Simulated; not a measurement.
# O8Na2Cl2EuRhAl4Si2, PBE: a self-consistent calculation at fixed positions

Program: an electronic-structure code (development build), plane waves with its own PAW datasets. The cell is a stack of two films. It was generated, and needn't be a real material.

## Input

Lengths are in Å, energies in eV and positions fractional. Keys for the starting density, mixing and convergence are left out.

```yaml
crystal:
  lattice:
    - [4.461153, 4.7e-05, -0.023103]
    - [-0.195846, 8.240191, -0.016745]
    - [-0.046846, -0.019256, 9.096434]
  atoms:
    - { symbol: O, position: [0.15891, 0.508076, 0.45278] }
    - { symbol: O, position: [0.800254, 0.025888, 0.381491] }
    - { symbol: O, position: [0.766494, 0.791675, 0.232349] }
    - { symbol: O, position: [0.161874, 0.265119, 0.261261] }
    - { symbol: Na, position: [0.770595, 0.588225, 0.046753] }
    - { symbol: Na, position: [0.123189, 0.027848, 0.144785] }
    - { symbol: O, position: [0.575288, 0.419175, 0.303474] }
    - { symbol: O, position: [0.323831, 0.884854, 0.360349] }
    - { symbol: O, position: [0.594234, 0.093417, 0.030471] }
    - { symbol: O, position: [0.235896, 0.519186, 0.156284] }
    - { symbol: Cl, position: [0.285862, 0.427608, 0.308986] }
    - { symbol: Cl, position: [0.652648, 0.878918, 0.368883] }
    - { symbol: Eu, position: [0.442539, 0.782428, 0.849841] }
    - { symbol: Rh, position: [0.444225, 0.29043, 0.850867] }
    - { symbol: Al, position: [0.449774, 0.452871, 0.639453] }
    - { symbol: Al, position: [0.949597, 0.472311, 0.845794] }
    - { symbol: Al, position: [0.462933, 0.116527, 0.644552] }
    - { symbol: Al, position: [0.938412, 0.139211, 0.83746] }
    - { symbol: Si, position: [0.94686, 0.645249, 0.641337] }
    - { symbol: Si, position: [0.979323, 0.930328, 0.645233] }
kpoints:
  mp_grid: { grid: [4, 3, 2], shift: [0.5, 0.5, 0.0] }
magnetization:
  spin_polarized: false
scf:
  occupations: { method: fermi_dirac }
  lower_state_search: "off"
hamiltonian:
  pseudopotentials: { kind: paw }
  xc: pbe
basis:
  ecutwfc: 420
```

## Result

- Free energy: -28235.6771 eV per cell, -1411.7839 eV per atom (its zero depends on the PAW datasets)
- Energy extrapolated to zero smearing: -28235.1805 eV per cell
- Valence electrons: 134
- k-points at the start of the run: 12
- Spin: not polarised

Electrons near each atom are the smooth valence density's integral over a sphere (radii in Å: O 0.95, Na 1.40, Cl 1.28, Eu 1.40, Rh 1.40, Al 1.40, Si 1.40). The spheres may overlap, only waves up to 11 Å⁻¹ are summed, and the values aren't ionic charges.

| Atom | Electrons |
|---|---|
| O 1 | 5.76 |
| O 2 | 6.09 |
| O 3 | 5.83 |
| O 4 | 5.85 |
| Na 5 | 8.50 |
| Na 6 | 8.33 |
| O 7 | 6.24 |
| O 8 | 5.90 |
| O 9 | 5.41 |
| O 10 | 5.73 |
| Cl 11 | 10.32 |
| Cl 12 | 9.62 |
| Eu 13 | 14.75 |
| Rh 14 | 16.41 |
| Al 15 | 2.15 |
| Al 16 | 2.25 |
| Al 17 | 2.10 |
| Al 18 | 2.14 |
| Si 19 | 3.39 |
| Si 20 | 3.33 |

Long-wave Fourier components of the smooth valence density, as its integral over the cell times exp(-iG·r), in electrons:

| h k l | d, Å | Re | Im |
|---|---|---|---|
| 0 0 1 | 9.096 | 14.6 | -13.8 |
| 0 1 0 | 8.240 | -1.80 | 1.41 |
| 0 1 -1 | 6.120 | -2.93 | -2.54 |
| 0 1 1 | 6.094 | -1.09 | -5.44 |
| 0 0 2 | 4.548 | -18.8 | 26.4 |
| 1 0 0 | 4.460 | -20.8 | -9.50 |
| 0 2 0 | 4.120 | 4.02 | 12.9 |
| 1 0 -1 | 4.021 | -13.1 | 17.7 |
| 0 1 -2 | 3.989 | -2.46 | 2.51 |
| 1 0 1 | 3.988 | -11.6 | -14.5 |
| 0 1 2 | 3.975 | 2.30 | 4.95 |
| 1 -1 0 | 3.962 | 13.2 | 5.50 |
| 1 1 0 | 3.884 | -9.86 | 10.1 |
| 0 2 -1 | 3.759 | -14.2 | 13.6 |

This state isn't known to be the ground state.
